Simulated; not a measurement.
# Ba2O6NaNi, BLYP: a self-consistent calculation at fixed positions

Program: an electronic-structure code (development build), plane waves with its own PAW datasets. The cell is a known structure type with other elements put in, at an estimated volume. It was generated, and needn't be a real material.

## Input

Lengths are in Å, energies in eV and positions fractional. Keys for the starting density, mixing and convergence are left out.

```yaml
crystal:
  lattice:
    - [0.0, 4.1266188, 4.1266188]
    - [4.1266188, 0.0, 4.1266188]
    - [4.1266188, 4.1266188, 0.0]
  atoms:
    - { symbol: Ba, position: [0.25, 0.25, 0.25] }
    - { symbol: Ba, position: [0.75, 0.75, 0.75] }
    - { symbol: O, position: [0.7744, 0.2256, 0.2256] }
    - { symbol: O, position: [0.2256, 0.7744, 0.2256] }
    - { symbol: O, position: [0.2256, 0.7744, 0.7744] }
    - { symbol: O, position: [0.7744, 0.2256, 0.7744] }
    - { symbol: O, position: [0.2256, 0.2256, 0.7744] }
    - { symbol: O, position: [0.7744, 0.7744, 0.2256] }
    - { symbol: Na, position: [0.5, 0.5, 0.5] }
    - { symbol: Ni, position: [0.0, 0.0, 0.0] }
kpoints:
  mp_grid: { grid: [4, 4, 4], shift: [0.0, 0.0, 0.0] }
magnetization:
  spin_polarized: false
scf:
  occupations: { method: fermi_dirac }
  lower_state_search: "off"
hamiltonian:
  pseudopotentials: { kind: paw }
  xc: blyp
basis:
  ecutwfc: 420
```

## Result

- Free energy: -22690.8899 eV per cell, -2269.0890 eV per atom (its zero depends on the PAW datasets)
- Energy extrapolated to zero smearing: -22690.6323 eV per cell
- Valence electrons: 83
- k-points at the start of the run: 8
- Spin: not polarised

Electrons near each atom are the smooth valence density's integral over a sphere (radii in Å: Ba 1.40, O 0.95, Na 1.40, Ni 1.38). The spheres may overlap, only waves up to 11 Å⁻¹ are summed, and the values aren't ionic charges.

| Atom | Electrons |
|---|---|
| Ba 1 | 7.36 |
| Ba 2 | 7.36 |
| O 3 | 5.53 |
| O 4 | 5.53 |
| O 5 | 5.53 |
| O 6 | 5.53 |
| O 7 | 5.53 |
| O 8 | 5.53 |
| Na 9 | 8.64 |
| Ni 10 | 19.13 |

Long-wave Fourier components of the smooth valence density, as its integral over the cell times exp(-iG·r), in electrons:

| h k l | d, Å | Re | Im |
|---|---|---|---|
| 0 0 1 | 4.765 | 12.8 | 0.00 |
| 0 1 0 | 4.765 | 12.8 | 0.00 |
| 1 0 0 | 4.765 | 12.8 | 0.00 |
| 1 1 1 | 4.765 | 12.8 | 0.00 |
| 0 1 1 | 4.127 | 22.5 | 0.00 |
| 1 0 1 | 4.127 | 22.5 | 0.00 |
| 1 1 0 | 4.127 | 22.5 | 0.00 |
| 0 1 -1 | 2.918 | 18.3 | 0.00 |
| 1 0 -1 | 2.918 | 18.3 | 0.00 |
| 1 1 2 | 2.918 | 18.3 | 0.00 |
| 1 -1 0 | 2.918 | 18.3 | 0.00 |
| 1 2 1 | 2.918 | 18.3 | 0.00 |
| 2 1 1 | 2.918 | 18.3 | 0.00 |
| 0 1 2 | 2.488 | 4.88 | 0.00 |

This state isn't known to be the ground state.
